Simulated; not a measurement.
# V4Zr2, r2SCAN: a self-consistent calculation at fixed positions

Program: an electronic-structure code (development build), plane waves with its own PAW datasets. The cell is disordered. It was generated, and needn't be a real material.

## Input

Lengths are in Å, energies in eV and positions fractional. Keys for the starting density, mixing and convergence are left out.

```yaml
crystal:
  lattice:
    - [5.202565, 0.588572, 1.042831]
    - [0.491867, 4.581739, -0.092366]
    - [0.305907, -1.242848, 4.834373]
  atoms:
    - { symbol: V, position: [0.271589, 0.359881, 0.416161] }
    - { symbol: V, position: [0.607853, 0.235005, 0.942784] }
    - { symbol: V, position: [0.8904, 0.090758, 0.422779] }
    - { symbol: V, position: [0.562964, 0.745803, 0.406519] }
    - { symbol: Zr, position: [0.854164, 0.649393, 0.865963] }
    - { symbol: Zr, position: [0.167039, 0.06618, 0.897887] }
kpoints:
  mp_grid: { grid: [4, 4, 4], shift: [0.0, 0.0, 0.0] }
magnetization:
  spin_polarized: false
scf:
  occupations: { method: tetrahedron }
  lower_state_search: "off"
hamiltonian:
  pseudopotentials: { kind: paw }
  xc: r2scan
basis:
  ecutwfc: 500
```

## Result

- Free energy: -20053.3354 eV per cell, -3342.2226 eV per atom (its zero depends on the PAW datasets)
- Valence electrons: 76
- k-points at the start of the run: 36
- Spin: not polarised

Electrons near each atom are the smooth valence density's integral over a sphere (radii in Å: V 1.40, Zr 1.40). The spheres may overlap, only waves up to 11 Å⁻¹ are summed, and the values aren't ionic charges.

| Atom | Electrons |
|---|---|
| V 1 | 12.21 |
| V 2 | 12.40 |
| V 3 | 12.16 |
| V 4 | 12.12 |
| Zr 5 | 10.42 |
| Zr 6 | 10.30 |

Long-wave Fourier components of the smooth valence density, as its integral over the cell times exp(-iG·r), in electrons:

| h k l | d, Å | Re | Im |
|---|---|---|---|
| 1 0 0 | 4.993 | -1.57 | 6.52 |
| 0 0 1 | 4.619 | -4.68 | -0.72 |
| 0 1 0 | 4.268 | 5.47 | -10.1 |
| 1 0 1 | 4.027 | -1.64 | 9.76 |
| 1 1 0 | 3.824 | -1.86 | -0.04 |
| 0 1 -1 | 3.802 | 1.89 | -4.97 |
| 1 1 -1 | 3.043 | 0.72 | 4.00 |
| 1 -1 1 | 3.007 | 6.85 | -33.9 |
| 1 0 -1 | 2.984 | 2.54 | -0.29 |
| 1 -1 0 | 2.867 | 13.1 | 4.79 |
| 1 1 1 | 2.857 | 1.15 | 0.59 |
| 0 1 1 | 2.728 | 1.29 | -3.21 |
| 2 0 1 | 2.526 | 2.12 | -12.1 |
| 2 0 0 | 2.496 | -2.57 | -2.52 |

This state isn't known to be the ground state.
